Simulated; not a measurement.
# C2OSiH8, r2SCAN: a self-consistent calculation at fixed positions

Program: an electronic-structure code (development build), plane waves with its own PAW datasets. The system is an isolated atom, molecule or cluster in a periodic box.

## Input

Lengths are in Å, energies in eV and positions fractional. Keys for the starting density, mixing and convergence are left out.

```yaml
crystal:
  lattice:
    - [12.50249, 0.0, 0.0]
    - [0.0, 11.33172, 0.0]
    - [0.0, 0.0, 10.244868]
  atoms:
    - { symbol: C, position: [0.478826107, 0.400339157, 0.49687904] }
    - { symbol: C, position: [0.392795396, 0.50886553, 0.494871779] }
    - { symbol: O, position: [0.403794752, 0.57398425, 0.613830021] }
    - { symbol: Si, position: [0.613698973, 0.464193445, 0.476138382] }
    - { symbol: H, position: [0.473019249, 0.35609595, 0.580375159] }
    - { symbol: H, position: [0.457187051, 0.349131514, 0.405910874] }
    - { symbol: H, position: [0.414961285, 0.564023427, 0.4105569] }
    - { symbol: H, position: [0.316437796, 0.472933784, 0.481806218] }
    - { symbol: H, position: [0.379166113, 0.650868486, 0.589022919] }
    - { symbol: H, position: [0.683562204, 0.378436591, 0.418141509] }
    - { symbol: H, position: [0.650794149, 0.502399887, 0.600900673] }
    - { symbol: H, position: [0.607920249, 0.567176107, 0.386169979] }
kpoints:
  mp_grid: { grid: [1, 1, 1], shift: [0.0, 0.0, 0.0] }
magnetization:
  spin_polarized: false
scf:
  occupations: { method: fermi_dirac }
  lower_state_search: "off"
hamiltonian:
  pseudopotentials: { kind: paw }
  xc: r2scan
basis:
  ecutwfc: 500
```

## Result

- Free energy: -1838.0768 eV per cell, -153.1731 eV per atom (its zero depends on the PAW datasets)
- Energy extrapolated to zero smearing: -1838.0768 eV per cell
- Valence electrons: 26
- k-points at the start of the run: 1
- Spin: not polarised

Electrons near each atom are the smooth valence density's integral over a sphere (radii in Å: C 1.06, O 0.95, Si 1.40, H 0.66). The spheres may overlap, only waves up to 11 Å⁻¹ are summed, and the values aren't ionic charges.

| Atom | Electrons |
|---|---|
| C 1 | 4.53 |
| C 2 | 4.68 |
| O 3 | 5.98 |
| Si 4 | 4.30 |
| H 5 | 1.00 |
| H 6 | 0.83 |
| H 7 | 0.89 |
| H 8 | 0.95 |
| H 9 | 1.09 |
| H 10 | 0.76 |
| H 11 | 0.77 |
| H 12 | 0.73 |

Long-wave Fourier components of the smooth valence density, as its integral over the cell times exp(-iG·r), in electrons:

| h k l | d, Å | Re | Im |
|---|---|---|---|
| 1 0 0 | 12.502 | -20.1 | -3.92 |
| 0 1 0 | 11.332 | -22.0 | -1.05 |
| 0 0 1 | 10.245 | -22.1 | 2.47 |
| 1 1 0 | 8.396 | 19.2 | 4.48 |
| 1 -1 0 | 8.396 | 14.5 | 2.37 |
| 1 0 1 | 7.924 | 19.8 | 1.19 |
| 1 0 -1 | 7.924 | 14.4 | 5.42 |
| 0 1 1 | 7.599 | 16.5 | -0.63 |
| 0 1 -1 | 7.599 | 20.9 | 3.75 |
| 1 1 1 | 6.494 | -16.7 | -1.60 |
| 1 1 -1 | 6.494 | -15.5 | -7.17 |
| 1 -1 1 | 6.494 | -16.3 | -0.57 |
| 1 -1 -1 | 6.494 | -8.74 | -2.37 |
| 2 0 0 | 6.251 | 7.39 | 7.20 |

This state isn't known to be the ground state.
